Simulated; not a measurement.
# MnS, r2SCAN +U with spin-orbit coupling: a self-consistent calculation at fixed positions

Program: an electronic-structure code (development build), plane waves with its own PAW datasets. The cell is strained, with displaced atoms. It was generated, and needn't be a real material.

## Input

Lengths are in Å, energies in eV and positions fractional. Keys for the starting density, mixing and convergence are left out.

```yaml
crystal:
  lattice:
    - [0.003031, 2.64366, 2.623326]
    - [2.631894, 0.001783, 2.624574]
    - [2.633626, 2.64664, 5.1e-05]
  atoms:
    - { symbol: Mn, position: [0.997905, 0.01809, 0.999163], spin: 4.5, spin_axis: [0.70536, 0.70885, 1.0e-05] }
    - { symbol: S, position: [0.488631, 0.491427, 0.520721] }
kpoints:
  mp_grid: { grid: [6, 6, 6], shift: [0.0, 0.5, 0.5] }
magnetization:
  noncollinear: true
  spin_orbit: true
scf:
  occupations: { method: cold, width: 0.0905 }
hamiltonian:
  pseudopotentials: { kind: paw_fr }
  xc: r2scan
  hubbard:
    projectors: all-electron-ortho-atomic
    sites: [{ species: Mn, l: d, u: 6.36, j: 0.5 }]
basis:
  ecutwfc: 500
```

## Result

- Free energy: -4809.6803 eV per cell, -2404.8401 eV per atom (its zero depends on the PAW datasets)
- Energy extrapolated to zero smearing: -4809.6803 eV per cell
- Valence electrons: 21
- k-points at the start of the run: 216
- Spin: spinor wavefunctions
- Total spin moment of the cell: about (3.5, 3.5, 0.0) μB

Electrons near each atom are the smooth valence density's integral over a sphere (radii in Å: Mn 1.40, S 1.32). The spheres may overlap, only waves up to 11 Å⁻¹ are summed, and the values aren't ionic charges. The spin moments are the program's own, under a smooth weight round each atom that overlaps its neighbours', so an atom can show some of a neighbour's spin and they needn't add up to the total.

| Atom | Electrons | Spin moment (x, y, z), μB |
|---|---|---|
| Mn 1 | 13.79 | 3.08, 3.10, 0.00 |
| S 2 | 5.51 | 0.09, 0.09, 0.00 |

Eigenvalues of the Hubbard occupation matrices (spin and orbital together):

- Mn 1 3d: 0.01 0.02 0.02 0.07 0.07 0.99 0.99 1.00 1.00 1.00

Long-wave Fourier components of the smooth valence density, as its integral over the cell times exp(-iG·r), in electrons:

| h k l | d, Å | Re | Im |
|---|---|---|---|
| 1 1 1 | 3.042 | 7.53 | -0.98 |
| 0 0 1 | 3.042 | 7.60 | 0.43 |
| 0 1 0 | 3.040 | 7.51 | -1.34 |
| 1 0 0 | 3.038 | 7.58 | -0.07 |
| 1 0 1 | 2.644 | 11.6 | 0.05 |
| 0 1 1 | 2.631 | 11.5 | -1.18 |
| 1 1 0 | 2.624 | 11.4 | -0.70 |
| 1 1 2 | 1.867 | 7.56 | -0.70 |
| 1 -1 0 | 1.863 | 7.51 | 0.90 |
| 0 1 -1 | 1.863 | 7.51 | -0.74 |
| 2 1 1 | 1.862 | 7.54 | -0.54 |
| 1 2 1 | 1.858 | 7.38 | -1.43 |
| 1 0 -1 | 1.857 | 7.52 | 0.16 |
| 1 0 2 | 1.594 | 5.79 | 0.15 |

This state isn't known to be the ground state.
